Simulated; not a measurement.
# Bi2Ag2Cs4Br12, PBE: a self-consistent calculation at fixed positions

Program: an electronic-structure code (development build), plane waves with its own PAW datasets. The cell is strained, with displaced atoms. It was generated, and needn't be a real material.

## Input

Lengths are in Å, energies in eV and positions fractional. Keys for the starting density, mixing and convergence are left out.

```yaml
crystal:
  lattice:
    - [-5.701256, -0.191476, 6.023024]
    - [5.35241, 0.208247, 5.674177]
    - [0.399723, 10.728817, 0.016771]
  atoms:
    - { symbol: Bi, position: [0.99406, 0.988044, 0.014212] }
    - { symbol: Bi, position: [0.50235, 0.503994, 0.502938] }
    - { symbol: Ag, position: [0.998349, 0.996069, 0.492054] }
    - { symbol: Ag, position: [0.499933, 0.500851, 0.006432] }
    - { symbol: Cs, position: [0.985478, 0.513925, 0.252907] }
    - { symbol: Cs, position: [0.504836, 0.998313, 0.748302] }
    - { symbol: Cs, position: [0.98848, 0.51217, 0.737746] }
    - { symbol: Cs, position: [0.500909, 0.009467, 0.242068] }
    - { symbol: Br, position: [0.001382, 0.998015, 0.252344] }
    - { symbol: Br, position: [0.504103, 0.50409, 0.750712] }
    - { symbol: Br, position: [0.25322, 0.759882, 0.997138] }
    - { symbol: Br, position: [0.748571, 0.25187, 0.498348] }
    - { symbol: Br, position: [0.01113, 0.986987, 0.750753] }
    - { symbol: Br, position: [0.498711, 0.50565, 0.243312] }
    - { symbol: Br, position: [0.257566, 0.749924, 0.492996] }
    - { symbol: Br, position: [0.745692, 0.23793, 0.99979] }
    - { symbol: Br, position: [0.235454, 0.239802, 0.990913] }
    - { symbol: Br, position: [0.744053, 0.735591, 0.502442] }
    - { symbol: Br, position: [0.247522, 0.244772, 0.496972] }
    - { symbol: Br, position: [0.754104, 0.739983, 0.001211] }
kpoints:
  mp_grid: { grid: [2, 3, 2], shift: [0.5, 0.5, 0.0] }
magnetization:
  spin_polarized: false
scf:
  occupations: { method: fermi_dirac }
  lower_state_search: "off"
hamiltonian:
  pseudopotentials: { kind: paw }
  xc: pbe
basis:
  ecutwfc: 420
```

## Result

- Free energy: -96076.8910 eV per cell, -4803.8446 eV per atom (its zero depends on the PAW datasets)
- Energy extrapolated to zero smearing: -96076.8908 eV per cell
- Valence electrons: 188
- k-points at the start of the run: 6
- Spin: not polarised

Electrons near each atom are the smooth valence density's integral over a sphere (radii in Å: Bi 1.40, Ag 1.40, Cs 1.40, Br 1.40). The spheres may overlap, only waves up to 11 Å⁻¹ are summed, and the values aren't ionic charges.

| Atom | Electrons |
|---|---|
| Bi 1 | 12.73 |
| Bi 2 | 12.71 |
| Ag 3 | 17.93 |
| Ag 4 | 17.95 |
| Cs 5 | 6.68 |
| Cs 6 | 6.68 |
| Cs 7 | 6.68 |
| Cs 8 | 6.68 |
| Br 9 | 6.21 |
| Br 10 | 6.14 |
| Br 11 | 6.12 |
| Br 12 | 6.11 |
| Br 13 | 6.10 |
| Br 14 | 6.15 |
| Br 15 | 6.12 |
| Br 16 | 6.11 |
| Br 17 | 6.07 |
| Br 18 | 6.10 |
| Br 19 | 6.06 |
| Br 20 | 6.09 |

Long-wave Fourier components of the smooth valence density, as its integral over the cell times exp(-iG·r), in electrons:

| h k l | d, Å | Re | Im |
|---|---|---|---|
| 0 0 1 | 10.707 | -0.24 | -2.52 |
| 1 0 0 | 8.272 | -0.12 | 1.96 |
| 0 1 0 | 7.779 | 0.41 | 3.57 |
| 1 0 -1 | 6.713 | -9.79 | 1.48 |
| 0 1 1 | 6.468 | -7.80 | -1.07 |
| 1 0 1 | 6.391 | -9.35 | -1.30 |
| 0 1 -1 | 6.132 | -7.18 | 1.65 |
| 1 1 0 | 5.840 | 54.5 | -0.66 |
| 1 -1 0 | 5.508 | 53.9 | -3.80 |
| 0 0 2 | 5.354 | 53.2 | -2.48 |
| 1 1 1 | 5.141 | 0.92 | -1.28 |
| 1 1 -1 | 5.113 | -0.09 | 4.04 |
| 1 -1 -1 | 5.051 | 0.30 | 1.68 |
| 1 -1 1 | 4.758 | 0.56 | -2.04 |

This state isn't known to be the ground state.
